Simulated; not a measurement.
# H8Ru2Mg4, PBE: a self-consistent calculation at fixed positions

Program: an electronic-structure code (development build), plane waves with its own PAW datasets. The cell is strained, with displaced atoms. It was generated, and needn't be a real material.

## Input

Lengths are in Å, energies in eV and positions fractional. Keys for the starting density, mixing and convergence are left out.

```yaml
crystal:
  lattice:
    - [3.428547, 4.048916, 0.106239]
    - [3.538217, -4.140255, 0.011896]
    - [-0.081343, -0.054104, -4.581202]
  atoms:
    - { symbol: H, position: [0.249379, 0.720846, 0.531185] }
    - { symbol: H, position: [0.7108, 0.284571, 0.001074] }
    - { symbol: H, position: [0.733845, 0.274754, 0.491792] }
    - { symbol: H, position: [0.302193, 0.737324, 0.988623] }
    - { symbol: Ru, position: [0.164037, 0.872771, 0.744679] }
    - { symbol: Ru, position: [0.880044, 0.115396, 0.266929] }
    - { symbol: H, position: [0.882154, 0.689287, 0.770199] }
    - { symbol: H, position: [0.106588, 0.324269, 0.285387] }
    - { symbol: H, position: [0.715271, 0.908819, 0.244568] }
    - { symbol: H, position: [0.387188, 0.137158, 0.731554] }
    - { symbol: Mg, position: [0.657204, 0.946806, 0.785502] }
    - { symbol: Mg, position: [0.383734, 0.064845, 0.248843] }
    - { symbol: Mg, position: [0.942888, 0.634547, 0.239663] }
    - { symbol: Mg, position: [0.068228, 0.333887, 0.785216] }
kpoints:
  mp_grid: { grid: [4, 4, 4], shift: [0.0, 0.0, 0.0] }
magnetization:
  spin_polarized: false
scf:
  occupations: { method: fermi_dirac }
  lower_state_search: "off"
hamiltonian:
  pseudopotentials: { kind: paw }
  xc: pbe
basis:
  ecutwfc: 420
```

## Result

- Free energy: -19580.5805 eV per cell, -1398.6129 eV per atom (its zero depends on the PAW datasets)
- Energy extrapolated to zero smearing: -19580.5794 eV per cell
- Valence electrons: 80
- k-points at the start of the run: 36
- Spin: not polarised

Electrons near each atom are the smooth valence density's integral over a sphere (radii in Å: H 0.66, Ru 1.40, Mg 1.40). The spheres may overlap, only waves up to 11 Å⁻¹ are summed, and the values aren't ionic charges.

| Atom | Electrons |
|---|---|
| H 1 | 0.89 |
| H 2 | 0.67 |
| H 3 | 0.72 |
| H 4 | 0.76 |
| Ru 5 | 16.01 |
| Ru 6 | 16.21 |
| H 7 | 0.72 |
| H 8 | 0.81 |
| H 9 | 1.06 |
| H 10 | 0.72 |
| Mg 11 | 9.41 |
| Mg 12 | 9.27 |
| Mg 13 | 9.16 |
| Mg 14 | 9.20 |

Long-wave Fourier components of the smooth valence density, as its integral over the cell times exp(-iG·r), in electrons:

| h k l | d, Å | Re | Im |
|---|---|---|---|
| 0 1 0 | 5.375 | 26.0 | -1.00 |
| 1 0 0 | 5.233 | 21.6 | -1.13 |
| 0 0 1 | 4.578 | 2.31 | -0.12 |
| 1 -1 0 | 4.093 | -13.5 | 1.32 |
| 1 0 -1 | 3.519 | -12.4 | 2.22 |
| 0 1 -1 | 3.505 | 8.59 | -0.34 |
| 1 1 0 | 3.481 | -4.02 | -0.22 |
| 0 1 1 | 3.466 | -9.67 | 0.94 |
| 1 0 1 | 3.377 | 11.2 | -0.92 |
| 1 -1 -1 | 3.088 | 4.27 | 2.38 |
| 1 -1 1 | 3.015 | -5.73 | 1.23 |
| 1 1 -1 | 2.819 | -7.07 | -1.42 |
| 1 1 1 | 2.725 | -1.00 | 1.71 |
| 0 2 0 | 2.688 | 3.52 | -1.36 |

This state isn't known to be the ground state.
